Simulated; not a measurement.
# Cs4Br4, PBE: a self-consistent calculation at fixed positions

Program: an electronic-structure code (development build), plane waves with its own PAW datasets. The cell is a slab in vacuum. It was generated, and needn't be a real material.

## Input

Lengths are in Å, energies in eV and positions fractional. Keys for the starting density, mixing and convergence are left out.

```yaml
crystal:
  lattice:
    - [4.312941, 0.0, 0.0]
    - [-0.007115, 4.309592, 0.0]
    - [0.0, 0.0, 32.20667649]
  atoms:
    - { symbol: Cs, position: [0.028412, 0.039602, 0.26392043] }
    - { symbol: Cs, position: [0.973771, 0.058144, 0.40036894] }
    - { symbol: Cs, position: [0.079263, 0.0529, 0.53734863] }
    - { symbol: Cs, position: [0.094171, 0.907991, 0.67728543] }
    - { symbol: Br, position: [0.542605, 0.446977, 0.33163357] }
    - { symbol: Br, position: [0.435563, 0.465985, 0.4753732] }
    - { symbol: Br, position: [0.521894, 0.570374, 0.6070644] }
    - { symbol: Br, position: [0.503052, 0.50677, 0.73607957] }
kpoints:
  mp_grid: { grid: [4, 4, 1], shift: [0.0, 0.5, 0.0] }
magnetization:
  spin_polarized: false
scf:
  occupations: { method: fermi_dirac }
  lower_state_search: "off"
hamiltonian:
  pseudopotentials: { kind: paw }
  xc: pbe
efield:
  axis: 3
  dipole_correction: true
basis:
  ecutwfc: 420
```

## Result

- Free energy: -33826.8050 eV per cell, -4228.3506 eV per atom (its zero depends on the PAW datasets)
- Energy extrapolated to zero smearing: -33826.7253 eV per cell
- Valence electrons: 64
- k-points at the start of the run: 8
- Spin: not polarised

Electrons near each atom are the smooth valence density's integral over a sphere (radii in Å: Cs 1.40, Br 1.40). The spheres may overlap, only waves up to 11 Å⁻¹ are summed, and the values aren't ionic charges.

| Atom | Electrons |
|---|---|
| Cs 1 | 6.68 |
| Cs 2 | 6.69 |
| Cs 3 | 6.71 |
| Cs 4 | 6.71 |
| Br 5 | 6.09 |
| Br 6 | 6.10 |
| Br 7 | 6.08 |
| Br 8 | 5.96 |

Long-wave Fourier components of the smooth valence density, as its integral over the cell times exp(-iG·r), in electrons:

| h k l | d, Å | Re | Im |
|---|---|---|---|
| 0 0 1 | 32.207 | -36.9 | 0.18 |
| 0 0 2 | 16.103 | -5.52 | -0.98 |
| 0 0 3 | 10.736 | 11.5 | 0.57 |
| 0 0 4 | 8.052 | 5.88 | 0.48 |
| 0 0 5 | 6.441 | -8.01 | 0.44 |
| 0 0 6 | 5.368 | -2.91 | -2.43 |
| 0 0 7 | 4.601 | 3.34 | 2.35 |
| 1 0 0 | 4.313 | 0.38 | -5.19 |
| 0 1 0 | 4.310 | 0.66 | -2.25 |
| 1 0 1 | 4.275 | 2.92 | -2.15 |
| 1 0 -1 | 4.275 | -3.05 | 9.55 |
| 0 1 1 | 4.271 | -7.59 | -3.20 |
| 0 1 -1 | 4.271 | 7.02 | 7.37 |
| 1 0 2 | 4.166 | -3.82 | -1.22 |

This state isn't known to be the ground state.
